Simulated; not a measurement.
# TbAl2Ge2, PBE: a self-consistent calculation at fixed positions

Program: an electronic-structure code (development build), plane waves with its own PAW datasets. The cell is disordered. It was generated, and needn't be a real material.

## Input

Lengths are in Å, energies in eV and positions fractional. Keys for the starting density, mixing and convergence are left out.

```yaml
crystal:
  lattice:
    - [4.193666, -1.385421, 0.318369]
    - [0.152423, 5.251668, 0.488698]
    - [0.66784, 0.425735, 4.89263]
  atoms:
    - { symbol: Tb, position: [0.427719, 0.92846, 0.121295] }
    - { symbol: Al, position: [0.305435, 0.572951, 0.707803] }
    - { symbol: Al, position: [0.760141, 0.372454, 0.581722] }
    - { symbol: Ge, position: [0.782188, 0.523115, 0.054385] }
    - { symbol: Ge, position: [0.1359, 0.086717, 0.635899] }
kpoints:
  mp_grid: { grid: [4, 4, 4], shift: [0.0, 0.0, 0.0] }
magnetization:
  spin_polarized: false
scf:
  occupations: { method: fermi_dirac }
  lower_state_search: "off"
hamiltonian:
  pseudopotentials: { kind: paw }
  xc: pbe
basis:
  ecutwfc: 420
```

## Result

- Free energy: -19604.2399 eV per cell, -3920.8480 eV per atom (its zero depends on the PAW datasets)
- Energy extrapolated to zero smearing: -19603.8281 eV per cell
- Valence electrons: 53
- k-points at the start of the run: 36
- Spin: not polarised

Electrons near each atom are the smooth valence density's integral over a sphere (radii in Å: Tb 1.40, Al 1.40, Ge 1.40). The spheres may overlap, only waves up to 11 Å⁻¹ are summed, and the values aren't ionic charges.

| Atom | Electrons |
|---|---|
| Tb 1 | 16.92 |
| Al 2 | 2.22 |
| Al 3 | 2.28 |
| Ge 4 | 13.03 |
| Ge 5 | 12.96 |

Long-wave Fourier components of the smooth valence density, as the integral over the cell of the density times exp(-iG·r), in electrons:

| h k l | d, Å | Re | Im |
|---|---|---|---|
| 0 1 0 | 4.920 | 9.56 | 1.75 |
| 0 0 1 | 4.738 | 12.5 | -3.20 |
| 1 0 0 | 4.135 | -3.43 | -3.66 |
| 0 1 1 | 3.918 | 2.34 | 11.0 |
| 1 -1 0 | 3.821 | -4.78 | -13.9 |
| 1 0 1 | 3.557 | -5.17 | 22.7 |
| 0 1 -1 | 3.063 | -14.3 | 7.07 |
| 1 -1 1 | 3.018 | -16.1 | 7.85 |
| 1 -1 -1 | 2.932 | -13.2 | -21.7 |
| 1 0 -1 | 2.806 | -14.5 | -1.19 |
| 1 1 1 | 2.763 | -11.2 | -1.06 |
| 1 1 0 | 2.762 | -7.89 | -26.3 |
| 1 -2 0 | 2.491 | -1.19 | 14.6 |
| 0 2 0 | 2.460 | 18.2 | -2.26 |

This state isn't known to be the ground state. Spin polarisation was switched off, and a magnetic state may lie much lower.
